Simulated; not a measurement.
# Ni2TlGa, a composed functional: a self-consistent calculation at fixed positions

Program: an electronic-structure code (development build), plane waves with its own PAW datasets. The cell is a known structure type with other elements put in, then strained and with its atoms displaced. It was generated, and needn't be a real material.

## Input

Lengths are in Å, energies in eV and positions fractional. Keys for the starting density, mixing and convergence are left out.

```yaml
crystal:
  lattice:
    - [0.023665, 3.241526, 3.230907]
    - [3.216831, 0.022891, 3.231681]
    - [3.205191, 3.230659, 0.034531]
  atoms:
    - { symbol: Ni, position: [0.23572, 0.259147, 0.256803] }
    - { symbol: Ni, position: [0.716521, 0.770787, 0.788972] }
    - { symbol: Tl, position: [0.487675, 0.510942, 0.486881] }
    - { symbol: Ga, position: [0.035232, 0.004439, 0.98141] }
kpoints:
  mp_grid: { grid: [3, 3, 3], shift: [0, 0, 0] }
magnetization:
  spin_polarized: false
scf:
  occupations: { method: fermi_dirac }
hamiltonian:
  pseudopotentials: { kind: paw }
  xc:
    exchange: pbe
    correlation: pbe
    exx: { coeff: 0.355, omega: 0.29 }
basis:
  ecutwfc: 420
```

## Result

The hybrid ran on the mesh above. Its free energy and density were then corrected to a 5×5×5 mesh, by adding the change that a PBE run showed between the two meshes.

- Free energy: -26906.0215 eV per cell, -6726.5054 eV per atom (its zero depends on the PAW datasets)
- Valence electrons: 62
- k-points at the start of the run: 14
- Spin: not polarised

Electrons near each atom are the smooth valence density's integral over a sphere (radii in Å: Ni 1.38, Tl 1.40, Ga 1.40). The spheres may overlap, only waves up to 11 Å⁻¹ are summed, and the values aren't ionic charges.

| Atom | Electrons |
|---|---|
| Ni 1 | 17.48 |
| Ni 2 | 17.51 |
| Tl 3 | 11.40 |
| Ga 4 | 11.78 |

Long-wave Fourier components of the smooth valence density, as its integral over the cell times exp(-iG·r), in electrons:

| h k l | d, Å | Re | Im |
|---|---|---|---|
| 1 1 1 | 3.741 | -0.78 | -1.89 |
| 0 1 0 | 3.706 | 2.73 | 0.19 |
| 1 0 0 | 3.704 | -0.41 | -3.12 |
| 0 0 1 | 3.688 | 4.59 | 0.05 |
| 1 0 1 | 3.224 | -11.7 | 0.03 |
| 1 1 0 | 3.214 | -11.8 | -3.87 |
| 0 1 1 | 3.199 | -10.5 | 7.58 |
| 2 1 1 | 2.288 | 35.3 | -0.38 |
| 1 2 1 | 2.280 | 35.2 | -5.32 |
| 1 1 2 | 2.275 | 34.7 | -4.57 |
| 1 -1 0 | 2.267 | 34.6 | 4.84 |
| 0 1 -1 | 2.264 | 35.4 | -0.65 |
| 1 0 -1 | 2.255 | 33.8 | 4.11 |
| 2 1 2 | 1.952 | 5.52 | -2.72 |

This state isn't known to be the ground state.
